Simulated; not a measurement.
# Rh3TmB, r2SCAN +U: a self-consistent calculation at fixed positions

Program: an electronic-structure code (development build), plane waves with its own PAW datasets. The cell is a known structure type with other elements put in, then strained and with its atoms displaced. It was generated, and needn't be a real material.

## Input

Lengths are in Å, energies in eV and positions fractional. Keys for the starting density, mixing and convergence are left out.

```yaml
crystal:
  lattice:
    - [4.030343, 0.000708, 0.028499]
    - [0.000708, 4.067373, -0.030855]
    - [0.028499, -0.030855, 4.096449]
  atoms:
    - { symbol: Rh, position: [0.995226, 0.526756, 0.545519], spin: 1.0 }
    - { symbol: Rh, position: [0.48907, 0.952707, 0.502311], spin: 1.0 }
    - { symbol: Rh, position: [0.539746, 0.510966, 0.027578], spin: 1.0 }
    - { symbol: Tm, position: [0.004171, 0.988666, 0.978499], spin: 2.0 }
    - { symbol: B, position: [0.475671, 0.490067, 0.52668] }
kpoints:
  mp_grid: { grid: [5, 5, 5], shift: [0.0, 0.5, 0.0] }
magnetization:
  spin_polarized: true
scf:
  occupations: { method: gaussian, width: 0.0248 }
hamiltonian:
  pseudopotentials: { kind: paw }
  xc: r2scan
  hubbard:
    projectors: all-electron-ortho-atomic
    sites: [{ species: Tm, l: f, u: 5.2, j: 0.86 }]
basis:
  ecutwfc: 500
```

## Result

- Free energy: -32328.1154 eV per cell, -6465.6231 eV per atom (its zero depends on the PAW datasets)
- Energy extrapolated to zero smearing: -32328.1150 eV per cell
- Valence electrons: 77
- k-points at the start of the run: 63
- Spin: collinear
- Total spin moment of the cell: about 1.7 μB

Electrons near each atom are the smooth valence density's integral over a sphere (radii in Å: Rh 1.40, Tm 1.40, B 1.15). The spheres may overlap, only waves up to 11 Å⁻¹ are summed, and the values aren't ionic charges. The spin moments are the program's own, from other spheres that don't overlap.

| Atom | Electrons | Spin moment, μB |
|---|---|---|
| Rh 1 | 16.84 | -0.09 |
| Rh 2 | 16.80 | -0.12 |
| Rh 3 | 16.72 | -0.12 |
| Tm 4 | 21.00 | 2.01 |
| B 5 | 3.82 | 0.01 |

Eigenvalues of the Hubbard occupation matrices (spin up; spin down):

- Tm 4 4f: 1.00 1.00 1.00 1.00 1.00 1.00 1.00; 0.01 0.01 1.00 1.00 1.00 1.00 1.00

Long-wave Fourier components of the smooth valence density, as its integral over the cell times exp(-iG·r), in electrons:

| h k l | d, Å | Re | Im |
|---|---|---|---|
| 0 0 1 | 4.096 | 3.30 | 4.44 |
| 0 1 0 | 4.067 | 2.69 | 8.15 |
| 1 0 0 | 4.030 | 3.56 | 1.95 |
| 0 1 -1 | 2.908 | 6.57 | -3.78 |
| 1 0 1 | 2.893 | 7.26 | 9.17 |
| 0 1 1 | 2.864 | 5.40 | -1.97 |
| 1 1 0 | 2.863 | 6.31 | -4.54 |
| 1 -1 0 | 2.862 | 6.31 | -2.87 |
| 1 0 -1 | 2.853 | 6.30 | -3.57 |
| 1 -1 1 | 2.369 | 36.8 | -5.18 |
| 1 1 -1 | 2.348 | 36.5 | 1.64 |
| 1 1 1 | 2.346 | 34.7 | -2.17 |
| 1 -1 -1 | 2.324 | 35.4 | -1.23 |
| 0 0 2 | 2.048 | 31.0 | -3.38 |

This state isn't known to be the ground state. An open f shell has many self-consistent states, and a run often ends in a higher one.
